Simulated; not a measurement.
# Na2Ta2In2O10, LDA: a self-consistent calculation at fixed positions

Program: an electronic-structure code (development build), plane waves with its own PAW datasets. The cell is a known structure type with other elements put in, at an estimated volume. It was generated, and needn't be a real material.

## Input

Lengths are in Å, energies in eV and positions fractional. Keys for the starting density, mixing and convergence are left out.

```yaml
crystal:
  lattice:
    - [3.533295, 4.605038, 0.0]
    - [3.533295, -4.605038, 0.0]
    - [3.215031, 0.0, -6.939508]
  atoms:
    - { symbol: Na, position: [0.32594, 0.67406, 0.25] }
    - { symbol: Na, position: [0.67406, 0.32594, 0.75] }
    - { symbol: Ta, position: [0.0, 0.0, 0.0] }
    - { symbol: Ta, position: [0.0, 0.0, 0.5] }
    - { symbol: In, position: [0.31758, 0.68242, 0.75] }
    - { symbol: In, position: [0.68242, 0.31758, 0.25] }
    - { symbol: O, position: [0.06634, 0.93366, 0.25] }
    - { symbol: O, position: [0.93366, 0.06634, 0.75] }
    - { symbol: O, position: [0.63408, 0.75742, 0.58882] }
    - { symbol: O, position: [0.24258, 0.36592, 0.91118] }
    - { symbol: O, position: [0.36592, 0.24258, 0.41118] }
    - { symbol: O, position: [0.75742, 0.63408, 0.08882] }
    - { symbol: O, position: [0.30306, 0.89238, 0.88763] }
    - { symbol: O, position: [0.10762, 0.69694, 0.61237] }
    - { symbol: O, position: [0.69694, 0.10762, 0.11237] }
    - { symbol: O, position: [0.89238, 0.30306, 0.38763] }
kpoints:
  mp_grid: { grid: [4, 4, 3], shift: [0.0, 0.0, 0.5] }
magnetization:
  spin_polarized: false
scf:
  occupations: { method: cold, width: 0.0219 }
  lower_state_search: "off"
hamiltonian:
  pseudopotentials: { kind: paw }
  xc: lda
basis:
  ecutwfc: 420
```

## Result

- Free energy: -38764.6891 eV per cell, -2422.7931 eV per atom (its zero depends on the PAW datasets)
- Energy extrapolated to zero smearing: -38764.6890 eV per cell
- Valence electrons: 130
- k-points at the start of the run: 17
- Spin: not polarised

Electrons near each atom are the smooth valence density's integral over a sphere (radii in Å: Na 1.40, Ta 1.40, In 1.40, O 0.95). The spheres may overlap, only waves up to 11 Å⁻¹ are summed, and the values aren't ionic charges.

| Atom | Electrons |
|---|---|
| Na 1 | 8.25 |
| Na 2 | 8.25 |
| Ta 3 | 11.51 |
| Ta 4 | 11.51 |
| In 5 | 13.41 |
| In 6 | 13.41 |
| O 7 | 5.68 |
| O 8 | 5.68 |
| O 9 | 5.74 |
| O 10 | 5.74 |
| O 11 | 5.74 |
| O 12 | 5.74 |
| O 13 | 5.74 |
| O 14 | 5.74 |
| O 15 | 5.74 |
| O 16 | 5.74 |

Long-wave Fourier components of the smooth valence density, as its integral over the cell times exp(-iG·r), in electrons:

| h k l | d, Å | Re | Im |
|---|---|---|---|
| 0 1 0 | 5.262 | 12.1 | 0.00 |
| 1 0 0 | 5.262 | 12.1 | 0.00 |
| 0 1 1 | 5.131 | -10.5 | 0.00 |
| 1 0 1 | 5.131 | 10.5 | 0.00 |
| 1 -1 0 | 4.605 | 0.78 | 0.00 |
| 1 -1 1 | 3.837 | -9.54 | 0.00 |
| 1 -1 -1 | 3.837 | 9.54 | 0.00 |
| 0 1 -1 | 3.633 | 12.9 | 0.00 |
| 1 0 -1 | 3.633 | -12.9 | 0.00 |
| 0 1 2 | 3.505 | 35.8 | 0.00 |
| 1 0 2 | 3.505 | 35.8 | 0.00 |
| 0 0 2 | 3.470 | -14.1 | 0.00 |
| 1 1 0 | 3.206 | 44.1 | 0.00 |
| 1 1 2 | 3.089 | -23.4 | 0.00 |

This state isn't known to be the ground state.
